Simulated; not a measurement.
# Sr2O4Co, r2SCAN +U with spin-orbit coupling: a self-consistent calculation at fixed positions

Program: an electronic-structure code (development build), plane waves with its own PAW datasets. The cell is a known structure type with other elements put in, at an estimated volume. It was generated, and needn't be a real material.

## Input

Lengths are in Å, energies in eV and positions fractional. Keys for the starting density, mixing and convergence are left out.

```yaml
crystal:
  lattice:
    - [0.0, 3.737907, 0.0]
    - [3.737907, 0.0, 0.0]
    - [1.868954, 1.868954, -6.152576]
  atoms:
    - { symbol: Sr, position: [0.356, 0.356, 0.288] }
    - { symbol: Sr, position: [0.644, 0.644, 0.712] }
    - { symbol: O, position: [0.5, 0.0, 0.0] }
    - { symbol: O, position: [0.0, 0.5, 0.0] }
    - { symbol: Co, position: [0.0, 0.0, 0.0], spin: 3, spin_axis: [0.0, 1.0, 0.0] }
    - { symbol: O, position: [0.152, 0.152, 0.696] }
    - { symbol: O, position: [0.848, 0.848, 0.304] }
kpoints:
  mp_grid: { grid: [5, 5, 3], shift: [0.0, 0.0, 0.5] }
magnetization:
  noncollinear: true
  spin_orbit: true
scf:
  occupations: { method: fermi_dirac }
hamiltonian:
  pseudopotentials: { kind: paw_fr }
  xc: r2scan
  hubbard:
    projectors: all-electron-ortho-atomic
    sites: [{ species: Co, l: d, u_eff: 4.77 }]
basis:
  ecutwfc: 500
```

## Result

- Free energy: -14508.8138 eV per cell, -2072.6877 eV per atom (its zero depends on the PAW datasets)
- Energy extrapolated to zero smearing: -14508.7647 eV per cell
- Valence electrons: 61
- k-points at the start of the run: 38
- Spin: spinor wavefunctions
- Total spin moment of the cell: about (0.0, 1.1, 0.0) μB

Electrons near each atom are the smooth valence density's integral over a sphere (radii in Å: Sr 1.40, O 0.95, Co 1.39). The spheres may overlap, only waves up to 11 Å⁻¹ are summed, and the values aren't ionic charges. The spin moments are the program's own, under a smooth weight round each atom that overlaps its neighbours', so an atom can show some of a neighbour's spin and they needn't add up to the total.

| Atom | Electrons | Spin moment (x, y, z), μB |
|---|---|---|
| Sr 1 | 8.15 | 0.00, 0.00, 0.00 |
| Sr 2 | 8.15 | 0.00, 0.00, 0.00 |
| O 3 | 5.77 | 0.00, 0.00, 0.00 |
| O 4 | 5.77 | 0.00, 0.00, 0.00 |
| Co 5 | 18.16 | 0.00, 1.68, 0.00 |
| O 6 | 5.69 | 0.00, -0.05, 0.00 |
| O 7 | 5.69 | 0.00, -0.05, 0.00 |

Eigenvalues of the Hubbard occupation matrices (spin and orbital together):

- Co 5 3d: 0.11 0.22 0.29 0.68 0.78 0.99 0.99 0.99 1.00 1.00

Long-wave Fourier components of the smooth valence density, as its integral over the cell times exp(-iG·r), in electrons:

| h k l | d, Å | Re | Im |
|---|---|---|---|
| 0 0 1 | 6.153 | 19.3 | 0.00 |
| 0 1 0 | 3.576 | 12.1 | 0.00 |
| 0 1 1 | 3.576 | 12.1 | 0.00 |
| 1 0 0 | 3.576 | 12.1 | 0.00 |
| 1 0 1 | 3.576 | 12.1 | 0.00 |
| 0 0 2 | 3.076 | 5.80 | 0.00 |
| 0 1 -1 | 2.763 | 11.1 | 0.00 |
| 1 0 -1 | 2.763 | 11.1 | 0.00 |
| 0 1 2 | 2.763 | 11.2 | 0.00 |
| 1 0 2 | 2.763 | 11.2 | 0.00 |
| 1 1 1 | 2.643 | 19.5 | 0.00 |
| 1 -1 0 | 2.643 | 19.4 | 0.00 |
| 1 1 0 | 2.429 | -0.97 | 0.00 |
| 1 1 2 | 2.429 | -0.93 | 0.00 |

This state isn't known to be the ground state.
